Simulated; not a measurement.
# PrO2, PBE0: a self-consistent calculation at fixed positions

Program: an electronic-structure code (development build), plane waves with its own PAW datasets. The cell is a known structure type with other elements put in, at an estimated volume. It was generated, and needn't be a real material.

## Input

Lengths are in Å, energies in eV and positions fractional. Keys for the starting density, mixing and convergence are left out.

```yaml
crystal:
  lattice:
    - [0.0, 2.718893, 2.718893]
    - [2.718893, 0.0, 2.718893]
    - [2.718893, 2.718893, 0.0]
  atoms:
    - { symbol: Pr, position: [0.0, 0.0, 0.0], spin: 2.0 }
    - { symbol: O, position: [0.25, 0.25, 0.25] }
    - { symbol: O, position: [0.75, 0.75, 0.75] }
kpoints:
  mp_grid: { grid: [6, 6, 6], shift: [0, 0, 0] }
magnetization:
  spin_polarized: true
scf:
  occupations: { method: fermi_dirac }
hamiltonian:
  pseudopotentials: { kind: paw }
  xc: pbe0
basis:
  ecutwfc: 420
```

## Result

- Free energy: -8075.0825 eV per cell, -2691.6942 eV per atom (its zero depends on the PAW datasets)
- Energy extrapolated to zero smearing: -8075.0825 eV per cell
- Valence electrons: 25
- k-points at the start of the run: 16
- Spin: collinear
- Total spin moment of the cell: about 1.0 μB

Electrons near each atom are the smooth valence density's integral over a sphere (radii in Å: Pr 1.40, O 0.95). The spheres may overlap, only waves up to 11 Å⁻¹ are summed, and the values aren't ionic charges. The spin moments are the program's own, from other spheres that don't overlap.

| Atom | Electrons | Spin moment, μB |
|---|---|---|
| Pr 1 | 10.34 | 1.04 |
| O 2 | 5.72 | -0.04 |
| O 3 | 5.72 | -0.04 |

Long-wave Fourier components of the smooth valence density, as its integral over the cell times exp(-iG·r), in electrons:

| h k l | d, Å | Re | Im |
|---|---|---|---|
| 0 0 1 | 3.139 | 5.82 | 0.00 |
| 0 1 0 | 3.139 | 5.82 | 0.00 |
| 1 0 0 | 3.139 | 5.82 | 0.00 |
| 1 1 1 | 3.139 | 5.82 | 0.00 |
| 0 1 1 | 2.719 | -3.91 | 0.00 |
| 1 0 1 | 2.719 | -3.89 | 0.00 |
| 1 1 0 | 2.719 | -3.89 | 0.00 |
| 1 2 1 | 1.923 | 7.69 | 0.00 |
| 2 1 1 | 1.923 | 7.65 | 0.00 |
| 0 1 -1 | 1.923 | 7.65 | 0.00 |
| 1 0 -1 | 1.923 | 7.69 | 0.00 |
| 1 1 2 | 1.923 | 7.69 | 0.00 |
| 1 -1 0 | 1.923 | 7.69 | 0.00 |
| 0 1 2 | 1.640 | 0.87 | 0.00 |

This state isn't known to be the ground state. A hybrid can settle in a wrong state on a partly filled d or f shell, so these values are doubtful.
